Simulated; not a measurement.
# Pd6Cd2, r2SCAN with spin-orbit coupling: a self-consistent calculation at fixed positions

Program: an electronic-structure code (development build), plane waves with its own PAW datasets. The cell is a known structure type with other elements put in, at an estimated volume. It was generated, and needn't be a real material.

## Input

Lengths are in Å, energies in eV and positions fractional. Keys for the starting density, mixing and convergence are left out.

```yaml
crystal:
  lattice:
    - [0.0, 0.0, 6.156991]
    - [4.957609, -3.510565, 3.078495]
    - [4.957609, 3.510565, -3.078495]
  atoms:
    - { symbol: Pd, position: [0.5, 0.0, 0.5] }
    - { symbol: Pd, position: [0.0, 0.0, 0.5] }
    - { symbol: Pd, position: [0.5, 0.5, 0.0] }
    - { symbol: Pd, position: [0.0, 0.5, 0.0] }
    - { symbol: Cd, position: [0.5, 0.0, 0.0] }
    - { symbol: Pd, position: [0.5, 0.5, 0.5] }
    - { symbol: Pd, position: [0.0, 0.5, 0.5] }
    - { symbol: Cd, position: [0.0, 0.0, 0.0] }
kpoints:
  mp_grid: { grid: [4, 3, 3], shift: [0.5, 0.0, 0.0] }
magnetization:
  noncollinear: true
  spin_orbit: true
scf:
  occupations: { method: gaussian, width: 0.0772 }
hamiltonian:
  pseudopotentials: { kind: paw_fr }
  xc: r2scan
basis:
  ecutwfc: 500
```

## Result

- Free energy: -58383.7646 eV per cell, -7297.9706 eV per atom (its zero depends on the PAW datasets)
- Energy extrapolated to zero smearing: -58383.7489 eV per cell
- Valence electrons: 148
- k-points at the start of the run: 12
- Spin: spinor wavefunctions, with every site's spin moment under 0.01 μB

Electrons near each atom are the smooth valence density's integral over a sphere (radii in Å: Pd 1.40, Cd 1.40). The spheres may overlap, only waves up to 11 Å⁻¹ are summed, and the values aren't ionic charges.

| Atom | Electrons |
|---|---|
| Pd 1 | 16.88 |
| Pd 2 | 16.88 |
| Pd 3 | 16.88 |
| Pd 4 | 16.88 |
| Cd 5 | 18.47 |
| Pd 6 | 16.86 |
| Pd 7 | 16.86 |
| Cd 8 | 18.47 |

Long-wave Fourier components of the smooth valence density, as its integral over the cell times exp(-iG·r), in electrons:

| h k l | d, Å | Re | Im |
|---|---|---|---|
| 0 0 1 | 5.730 | 3.44 | 0.00 |
| 0 1 0 | 5.730 | 3.44 | 0.00 |
| 0 1 1 | 4.958 | 3.37 | 0.00 |
| 0 1 -1 | 3.511 | 3.43 | 0.00 |
| 2 1 -1 | 3.079 | 3.49 | 0.00 |
| 0 1 2 | 2.990 | 3.50 | 0.00 |
| 0 2 1 | 2.990 | 3.50 | 0.00 |
| 0 0 2 | 2.865 | 93.4 | 0.00 |
| 0 2 0 | 2.865 | 93.4 | 0.00 |
| 2 0 -1 | 2.712 | 3.54 | 0.00 |
| 2 1 0 | 2.712 | 3.54 | 0.00 |
| 2 1 -2 | 2.712 | 3.55 | 0.00 |
| 2 2 -1 | 2.712 | 3.55 | 0.00 |
| 2 0 -2 | 2.615 | 86.3 | 0.00 |

This state isn't known to be the ground state.
